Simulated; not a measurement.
# GaNb2, a composed functional: a self-consistent calculation at fixed positions

Program: an electronic-structure code (development build), plane waves with its own PAW datasets. The system is an isolated atom, molecule or cluster in a periodic box.

## Input

Lengths are in Å, energies in eV and positions fractional. Keys for the starting density, mixing and convergence are left out.

```yaml
crystal:
  lattice:
    - [13.801528, 0.0, 0.0]
    - [0.0, 12.334417, 0.0]
    - [0.0, 0.0, 13.598038]
  atoms:
    - { symbol: Ga, position: [0.556752165, 0.461701668, 0.581202775] }
    - { symbol: Nb, position: [0.587377514, 0.522783106, 0.418797225], spin: 1 }
    - { symbol: Nb, position: [0.412622486, 0.538298332, 0.514954833], spin: 1 }
kpoints:
  mp_grid: { grid: [1, 1, 1], shift: [0.0, 0.0, 0.0] }
magnetization:
  spin_polarized: true
scf:
  occupations: { method: fermi_dirac }
hamiltonian:
  pseudopotentials: { kind: paw }
  xc: { exchange: r2scan, correlation: pbesol }
basis:
  ecutwfc: 500
```

## Result

- Free energy: -12925.5269 eV per cell, -4308.5090 eV per atom (its zero depends on the PAW datasets)
- Energy extrapolated to zero smearing: -12925.5173 eV per cell
- Valence electrons: 39
- k-points at the start of the run: 1
- Spin: collinear
- Total spin moment of the cell: about 1.0 μB

Electrons near each atom are the smooth valence density's integral over a sphere (radii in Å: Ga 1.40, Nb 1.40). The spheres may overlap, only waves up to 11 Å⁻¹ are summed, and the values aren't ionic charges. The spin moments are the program's own, from other spheres that don't overlap.

| Atom | Electrons | Spin moment, μB |
|---|---|---|
| Ga 1 | 12.17 | 0.02 |
| Nb 2 | 11.25 | -1.48 |
| Nb 3 | 11.32 | 1.84 |

Long-wave Fourier components of the smooth valence density, as its integral over the cell times exp(-iG·r), in electrons:

| h k l | d, Å | Re | Im |
|---|---|---|---|
| 1 0 0 | 13.802 | -33.4 | 4.52 |
| 0 0 1 | 13.598 | -34.5 | 1.43 |
| 0 1 0 | 12.334 | -36.6 | 1.59 |
| 1 0 1 | 9.686 | 30.9 | -4.89 |
| 1 0 -1 | 9.686 | 28.2 | -1.39 |
| 1 1 0 | 9.197 | 33.0 | -5.47 |
| 1 -1 0 | 9.197 | 29.8 | -3.30 |
| 0 1 1 | 9.136 | 34.4 | -2.96 |
| 0 1 -1 | 9.136 | 30.4 | -0.34 |
| 1 1 1 | 7.618 | -32.4 | 6.88 |
| 1 1 -1 | 7.618 | -26.2 | 1.60 |
| 1 -1 1 | 7.618 | -25.8 | 2.51 |
| 1 -1 -1 | 7.618 | -26.7 | 1.29 |
| 2 0 0 | 6.901 | 19.7 | -7.73 |

This state isn't known to be the ground state.
